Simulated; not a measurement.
# O2CSN2H4, PBE0: a self-consistent calculation at fixed positions

Program: an electronic-structure code (development build), plane waves with its own PAW datasets. The system is an isolated atom, molecule or cluster in a periodic box.

## Input

Lengths are in Å, energies in eV and positions fractional. Keys for the starting density, mixing and convergence are left out.

```yaml
crystal:
  lattice:
    - [12.898183, 0.0, 0.0]
    - [0.0, 12.017004, 0.0]
    - [0.0, 0.0, 12.575258]
  atoms:
    - { symbol: O, position: [0.508746122, 0.517939746, 0.403873404] }
    - { symbol: C, position: [0.548742297, 0.463003542, 0.492260165] }
    - { symbol: S, position: [0.440258879, 0.420664737, 0.563790576] }
    - { symbol: O, position: [0.365823418, 0.485317159, 0.496088941] }
    - { symbol: "N", position: [0.411048307, 0.560426565, 0.429959366] }
    - { symbol: "N", position: [0.619659323, 0.53930239, 0.542056938] }
    - { symbol: H, position: [0.594863249, 0.392648408, 0.46915175] }
    - { symbol: H, position: [0.383761201, 0.582370697, 0.375217543] }
    - { symbol: H, position: [0.634176582, 0.50515912, 0.624782457] }
    - { symbol: H, position: [0.569706208, 0.607351592, 0.560954679] }
kpoints:
  mp_grid: { grid: [1, 1, 1], shift: [0, 0, 0] }
magnetization:
  spin_polarized: false
scf:
  occupations: { method: cold, width: 0.0345 }
hamiltonian:
  pseudopotentials: { kind: paw }
  xc: pbe0
basis:
  ecutwfc: 420
```

## Result

- Free energy: -3111.6352 eV per cell, -311.1635 eV per atom (its zero depends on the PAW datasets)
- Valence electrons: 36
- k-points at the start of the run: 1
- Spin: not polarised

Electrons near each atom are the smooth valence density's integral over a sphere (radii in Å: O 0.95, C 1.06, S 1.32, N 1.02, H 0.66). The spheres may overlap, only waves up to 11 Å⁻¹ are summed, and the values aren't ionic charges.

| Atom | Electrons |
|---|---|
| O 1 | 6.02 |
| C 2 | 5.02 |
| S 3 | 6.66 |
| O 4 | 6.17 |
| N 5 | 5.91 |
| N 6 | 5.36 |
| H 7 | 0.91 |
| H 8 | 1.43 |
| H 9 | 0.79 |
| H 10 | 0.89 |

Long-wave Fourier components of the smooth valence density, as its integral over the cell times exp(-iG·r), in electrons:

| h k l | d, Å | Re | Im |
|---|---|---|---|
| 1 0 0 | 12.898 | -29.5 | -3.20 |
| 0 0 1 | 12.575 | -32.2 | -2.09 |
| 0 1 0 | 12.017 | -33.0 | 0.06 |
| 1 0 1 | 9.004 | 24.5 | 5.22 |
| 1 0 -1 | 9.004 | 28.1 | 0.65 |
| 1 1 0 | 8.792 | 26.2 | 3.03 |
| 1 -1 0 | 8.792 | 27.8 | 2.69 |
| 0 1 1 | 8.688 | 31.2 | 2.31 |
| 0 1 -1 | 8.688 | 27.8 | -2.05 |
| 1 1 1 | 7.206 | -23.1 | -6.58 |
| 1 1 -1 | 7.206 | -23.5 | 0.63 |
| 1 -1 1 | 7.206 | -21.5 | -3.48 |
| 1 -1 -1 | 7.206 | -28.1 | -1.23 |
| 2 0 0 | 6.449 | 14.5 | 4.37 |

This state isn't known to be the ground state.
